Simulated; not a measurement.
# Co2Se2, PBE +U: a self-consistent calculation at fixed positions

Program: an electronic-structure code (development build), plane waves with its own PAW datasets. The cell is a known structure type with other elements put in, at an estimated volume. It was generated, and needn't be a real material.

## Input

Lengths are in Å, energies in eV and positions fractional. Keys for the starting density, mixing and convergence are left out.

```yaml
crystal:
  lattice:
    - [2.93613769, 2.93613769, 0.0]
    - [-2.93613769, 2.93613769, 0.0]
    - [0.0, 0.0, 5.87227539]
  atoms:
    - { symbol: Co, position: [0.0, 0.0, 0.0], spin: 3.0 }
    - { symbol: Co, position: [0.5, 0.5, 0.5], spin: -3.0 }
    - { symbol: Se, position: [0.5, 0.0, 0.25] }
    - { symbol: Se, position: [0.0, 0.5, 0.75] }
kpoints:
  mp_grid: { grid: [4, 4, 3], shift: [0.0, 0.0, 0.0] }
magnetization:
  spin_polarized: true
scf:
  occupations: { method: fermi_dirac, width: 0.0366 }
hamiltonian:
  pseudopotentials: { kind: paw }
  xc: pbe
  hubbard:
    projectors: all-electron-ortho-atomic
    sites: [{ species: Co, l: d, u_eff: 5.56 }]
basis:
  ecutwfc: 420
```

## Result

- Free energy: -21187.3527 eV per cell, -5296.8382 eV per atom (its zero depends on the PAW datasets)
- Energy extrapolated to zero smearing: -21187.3527 eV per cell
- Valence electrons: 66
- k-points at the start of the run: 12
- Spin: collinear
- Total spin moment of the cell: about 0.0 μB

Electrons near each atom are the smooth valence density's integral over a sphere (radii in Å: Co 1.39, Se 1.40). The spheres may overlap, only waves up to 11 Å⁻¹ are summed, and the values aren't ionic charges. The spin moments are the program's own, from other spheres that don't overlap.

| Atom | Electrons | Spin moment, μB |
|---|---|---|
| Co 1 | 16.04 | 2.65 |
| Co 2 | 16.04 | -2.65 |
| Se 3 | 15.19 | 0.00 |
| Se 4 | 15.19 | 0.00 |

Long-wave Fourier components of the smooth valence density, as the integral over the cell of the density times exp(-iG·r), in electrons:

| h k l | d, Å | Re | Im |
|---|---|---|---|
| 0 1 1 | 3.390 | 26.2 | -23.5 |
| 0 1 -1 | 3.390 | 26.2 | 23.5 |
| 1 0 1 | 3.390 | 26.2 | 23.5 |
| 1 0 -1 | 3.390 | 26.2 | -23.5 |
| 0 0 2 | 2.936 | 3.11 | 0.00 |
| 1 1 0 | 2.936 | 3.11 | 0.00 |
| 1 -1 0 | 2.936 | 3.11 | 0.00 |
| 1 1 2 | 2.076 | 35.8 | 0.00 |
| 1 1 -2 | 2.076 | 35.8 | 0.00 |
| 1 -1 2 | 2.076 | 35.8 | 0.00 |
| 1 -1 -2 | 2.076 | 35.8 | 0.00 |
| 0 2 0 | 2.076 | 35.8 | 0.00 |
| 2 0 0 | 2.076 | 35.8 | 0.00 |
| 0 1 3 | 1.771 | 17.1 | 13.5 |

This state isn't known to be the ground state.
